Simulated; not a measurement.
# Hf4CuSi3, PBE: a self-consistent calculation at fixed positions

Program: an electronic-structure code (development build), plane waves with its own PAW datasets. The cell is a crystal's, with a point defect. It was generated, and needn't be a real material.

## Input

Lengths are in Å, energies in eV and positions fractional. Keys for the starting density, mixing and convergence are left out.

```yaml
crystal:
  lattice:
    - [0.071616, 3.787977, 0.053115]
    - [4.80646, -1.801413, -0.087794]
    - [-1.759668, 1.742456, -8.121284]
  atoms:
    - { symbol: Hf, position: [0.10735, 0.844913, 0.626233] }
    - { symbol: Hf, position: [0.903409, 0.168036, 0.382634] }
    - { symbol: Hf, position: [0.75988, 0.358168, 0.848365] }
    - { symbol: Hf, position: [0.228385, 0.637095, 0.140287] }
    - { symbol: Cu, position: [0.997557, 0.998936, 0.005221] }
    - { symbol: Si, position: [0.400506, 0.407822, 0.623934] }
    - { symbol: Si, position: [0.448433, 0.76609, 0.848047] }
    - { symbol: Si, position: [0.560658, 0.242112, 0.15099] }
kpoints:
  mp_grid: { grid: [5, 4, 3], shift: [0.0, 0.0, 0.0] }
magnetization:
  spin_polarized: false
scf:
  occupations: { method: fermi_dirac }
  lower_state_search: "off"
hamiltonian:
  pseudopotentials: { kind: paw }
  xc: pbe
basis:
  ecutwfc: 420
```

## Result

- Free energy: -71421.3312 eV per cell, -8927.6664 eV per atom (its zero depends on the PAW datasets)
- Energy extrapolated to zero smearing: -71421.2290 eV per cell
- Valence electrons: 135
- k-points at the start of the run: 31
- Spin: not polarised

Electrons near each atom are the smooth valence density's integral over a sphere (radii in Å: Hf 1.40, Cu 1.40, Si 1.40). The spheres may overlap, only waves up to 11 Å⁻¹ are summed, and the values aren't ionic charges.

| Atom | Electrons |
|---|---|
| Hf 1 | 23.96 |
| Hf 2 | 23.85 |
| Hf 3 | 24.11 |
| Hf 4 | 23.98 |
| Cu 5 | 18.89 |
| Si 6 | 3.74 |
| Si 7 | 3.92 |
| Si 8 | 3.67 |

Long-wave Fourier components of the smooth valence density, as its integral over the cell times exp(-iG·r), in electrons:

| h k l | d, Å | Re | Im |
|---|---|---|---|
| 0 0 1 | 8.167 | 14.3 | 3.85 |
| 0 1 0 | 4.740 | 10.2 | -2.64 |
| 0 1 -1 | 4.515 | -12.6 | 3.57 |
| 0 0 2 | 4.084 | 5.87 | -4.01 |
| 0 1 1 | 3.781 | -14.7 | 2.33 |
| 1 0 0 | 3.549 | 45.7 | -1.54 |
| 0 1 -2 | 3.459 | -34.0 | 0.57 |
| 1 -1 1 | 3.435 | 37.3 | -0.05 |
| 1 0 1 | 3.400 | -17.3 | -2.02 |
| 1 -1 0 | 3.369 | -18.5 | -0.57 |
| 1 0 -1 | 3.127 | 7.96 | 2.26 |
| 1 -1 2 | 2.996 | 4.66 | 2.27 |
| 1 -1 -1 | 2.870 | -38.5 | -0.36 |
| 1 0 2 | 2.845 | -36.8 | -1.96 |

This state isn't known to be the ground state.
